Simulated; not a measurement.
# Sn2Lu2Ag2, PBE: a self-consistent calculation at fixed positions

Program: an electronic-structure code (development build), plane waves with its own PAW datasets. The cell is strained, with displaced atoms. It was generated, and needn't be a real material.

## Input

Lengths are in Å, energies in eV and positions fractional. Keys for the starting density, mixing and convergence are left out.

```yaml
crystal:
  lattice:
    - [4.579578, -0.146413, -0.114382]
    - [-2.416586, 4.245958, 0.028539]
    - [-0.178471, -0.051621, 7.437422]
  atoms:
    - { symbol: Sn, position: [0.298411, 0.599828, 0.279919] }
    - { symbol: Sn, position: [0.60104, 0.283527, 0.794717] }
    - { symbol: Lu, position: [0.00535, 0.977766, 0.958441] }
    - { symbol: Lu, position: [0.960574, 0.002968, 0.476866] }
    - { symbol: Ag, position: [0.374052, 0.618379, 0.645653] }
    - { symbol: Ag, position: [0.700991, 0.359537, 0.197626] }
kpoints:
  mp_grid: { grid: [5, 4, 3], shift: [0.5, 0.0, 0.0] }
magnetization:
  spin_polarized: false
scf:
  occupations: { method: fermi_dirac }
  lower_state_search: "off"
hamiltonian:
  pseudopotentials: { kind: paw }
  xc: pbe
basis:
  ecutwfc: 420
```

## Result

- Free energy: -56695.2679 eV per cell, -9449.2113 eV per atom (its zero depends on the PAW datasets)
- Energy extrapolated to zero smearing: -56695.2494 eV per cell
- Valence electrons: 116
- k-points at the start of the run: 31
- Spin: not polarised

Electrons near each atom are the smooth valence density's integral over a sphere (radii in Å: Sn 1.40, Lu 1.40, Ag 1.40). The spheres may overlap, only waves up to 11 Å⁻¹ are summed, and the values aren't ionic charges.

| Atom | Electrons |
|---|---|
| Sn 1 | 12.55 |
| Sn 2 | 12.49 |
| Lu 3 | 22.83 |
| Lu 4 | 22.87 |
| Ag 5 | 18.27 |
| Ag 6 | 18.27 |

Long-wave Fourier components of the smooth valence density, as the integral over the cell of the density times exp(-iG·r), in electrons:

| h k l | d, Å | Re | Im |
|---|---|---|---|
| 0 0 1 | 7.430 | -4.46 | -0.36 |
| 0 1 0 | 4.166 | 8.50 | -3.10 |
| 1 -1 0 | 4.117 | 23.7 | 4.63 |
| 1 0 0 | 3.904 | 12.6 | 4.14 |
| 0 0 2 | 3.715 | 2.59 | 0.99 |
| 0 1 -1 | 3.659 | 8.14 | -18.3 |
| 1 -1 -1 | 3.658 | 0.37 | -34.0 |
| 0 1 1 | 3.609 | -0.61 | -2.14 |
| 1 -1 1 | 3.546 | -7.22 | -15.4 |
| 1 0 -1 | 3.529 | -4.20 | 14.4 |
| 1 0 1 | 3.387 | 10.4 | 2.31 |
| 1 -1 -2 | 2.810 | 32.6 | -7.86 |
| 0 1 -2 | 2.795 | 41.6 | -13.7 |
| 1 0 -2 | 2.761 | 43.1 | -19.2 |

This state isn't known to be the ground state.
